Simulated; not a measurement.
# B2Sn5Rh6, PBEsol: a self-consistent calculation at fixed positions

Program: an electronic-structure code (development build), plane waves with its own PAW datasets. The cell matches entry 1510817 of the Crystallography Open Database, at 0.993 times its volume per atom.

## Input

Lengths are in Å, energies in eV and positions fractional. Keys for the starting density, mixing and convergence are left out.

```yaml
crystal:
  lattice:
    - [3.266328, 5.657442, 0.0]
    - [-3.266328, 5.657442, 0.0]
    - [0.0, 0.0, 5.560141]
  atoms:
    - { symbol: B, position: [0.0, 0.0, 0.5] }
    - { symbol: Sn, position: [0.0, 0.5982, 0.0] }
    - { symbol: Sn, position: [0.5982, 0.4018, 0.0] }
    - { symbol: Sn, position: [0.4018, 0.0, 0.0] }
    - { symbol: B, position: [0.0, 0.0, 0.0] }
    - { symbol: Sn, position: [0.3333, 0.3334, 0.5] }
    - { symbol: Sn, position: [0.6667, 0.6666, 0.5] }
    - { symbol: Rh, position: [0.2551, 0.7449, 0.2542] }
    - { symbol: Rh, position: [0.7449, 0.0, 0.7458] }
    - { symbol: Rh, position: [0.0, 0.2551, 0.2542] }
    - { symbol: Rh, position: [0.2551, 0.7449, 0.7458] }
    - { symbol: Rh, position: [0.7449, 0.0, 0.2542] }
    - { symbol: Rh, position: [0.0, 0.2551, 0.7458] }
kpoints:
  mp_grid: { grid: [3, 3, 3], shift: [0.0, 0.0, 0.0] }
magnetization:
  spin_polarized: false
scf:
  occupations: { method: gaussian, width: 0.0114 }
  lower_state_search: "off"
hamiltonian:
  pseudopotentials: { kind: paw }
  xc: pbesol
basis:
  ecutwfc: 420
```

## Result

- Free energy: -68093.0321 eV per cell, -5237.9255 eV per atom (its zero depends on the PAW datasets)
- Energy extrapolated to zero smearing: -68093.0316 eV per cell
- Valence electrons: 178
- k-points at the start of the run: 8
- Spin: not polarised

Electrons near each atom are the smooth valence density's integral over a sphere (radii in Å: B 1.15, Sn 1.40, Rh 1.40). The spheres may overlap, only waves up to 11 Å⁻¹ are summed, and the values aren't ionic charges.

| Atom | Electrons |
|---|---|
| B 1 | 3.15 |
| Sn 2 | 12.47 |
| Sn 3 | 12.47 |
| Sn 4 | 12.47 |
| B 5 | 3.16 |
| Sn 6 | 12.27 |
| Sn 7 | 12.27 |
| Rh 8 | 16.61 |
| Rh 9 | 16.61 |
| Rh 10 | 16.61 |
| Rh 11 | 16.61 |
| Rh 12 | 16.61 |
| Rh 13 | 16.61 |

Long-wave Fourier components of the smooth valence density, as its integral over the cell times exp(-iG·r), in electrons:

| h k l | d, Å | Re | Im |
|---|---|---|---|
| 0 1 0 | 5.657 | 13.4 | 0.00 |
| 1 0 0 | 5.657 | 13.4 | 0.00 |
| 1 1 0 | 5.657 | 13.4 | 0.00 |
| 0 0 1 | 5.560 | 9.17 | 0.00 |
| 0 1 1 | 3.966 | 3.05 | 0.00 |
| 0 1 -1 | 3.966 | 3.05 | 0.00 |
| 1 0 1 | 3.966 | 3.04 | 0.00 |
| 1 0 -1 | 3.966 | 3.04 | 0.00 |
| 1 1 1 | 3.966 | 3.04 | 0.00 |
| 1 1 -1 | 3.966 | 3.04 | 0.00 |
| 1 2 0 | 3.266 | -15.3 | 28.9 |
| 1 -1 0 | 3.266 | -15.3 | 28.9 |
| 2 1 0 | 3.266 | -15.3 | -28.9 |
| 0 2 0 | 2.829 | -12.7 | 0.00 |

This state isn't known to be the ground state.
